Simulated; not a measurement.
# Tl2, a composed functional: a self-consistent calculation at fixed positions

Program: an electronic-structure code (development build), plane waves with its own PAW datasets. The cell is a known structure type with other elements put in, at an estimated volume. It was generated, and needn't be a real material.

## Input

Lengths are in Å, energies in eV and positions fractional. Keys for the starting density, mixing and convergence are left out.

```yaml
crystal:
  lattice:
    - [3.29019604, 2.97504705, 0.01582311]
    - [3.29682787, -2.98228204, 0.04703493]
    - [1.10376096, 0.01456385, -3.03533564]
  atoms:
    - { symbol: Tl, position: [0.247092, 0.290281, 0.813473] }
    - { symbol: Tl, position: [0.676119, 0.697905, 0.255976] }
kpoints:
  mp_grid: { grid: [4, 4, 6], shift: [0.5, 0.5, 0.5] }
magnetization:
  spin_polarized: false
scf:
  occupations: { method: fermi_dirac, width: 0.0871 }
  lower_state_search: "off"
hamiltonian:
  pseudopotentials: { kind: paw }
  xc: { exchange: r2scan, correlation: pbesol }
basis:
  ecutwfc: 500
```

## Result

- Free energy: -22945.5609 eV per cell, -11472.7805 eV per atom (its zero depends on the PAW datasets)
- Energy extrapolated to zero smearing: -22945.5487 eV per cell
- Valence electrons: 26
- k-points at the start of the run: 48
- Spin: not polarised

Electrons near each atom are the smooth valence density's integral over a sphere (radii in Å: Tl 1.40). The spheres may overlap, only waves up to 11 Å⁻¹ are summed, and the values aren't ionic charges.

| Atom | Electrons |
|---|---|
| Tl 1 | 11.31 |
| Tl 2 | 11.31 |

Long-wave Fourier components of the smooth valence density, as its integral over the cell times exp(-iG·r), in electrons:

| h k l | d, Å | Re | Im |
|---|---|---|---|
| 0 1 0 | 4.312 | -5.31 | -0.20 |
| 1 0 0 | 4.288 | -3.97 | -0.98 |
| 1 1 0 | 3.106 | -12.0 | -3.43 |
| 0 0 1 | 3.046 | 2.45 | -0.54 |
| 1 -1 0 | 2.978 | 13.4 | 2.77 |
| 1 0 1 | 2.818 | 11.8 | 0.27 |
| 0 1 1 | 2.800 | 11.2 | -2.05 |
| 1 1 1 | 2.662 | -7.70 | -0.46 |
| 0 1 -1 | 2.261 | -9.10 | -2.38 |
| 1 0 -1 | 2.244 | -8.37 | -4.14 |
| 0 2 0 | 2.156 | -7.30 | -0.54 |
| 2 0 0 | 2.144 | -6.93 | -3.63 |
| 1 -1 1 | 2.141 | 0.95 | -0.01 |
| 1 -1 -1 | 2.119 | 1.88 | 0.84 |

This state isn't known to be the ground state.
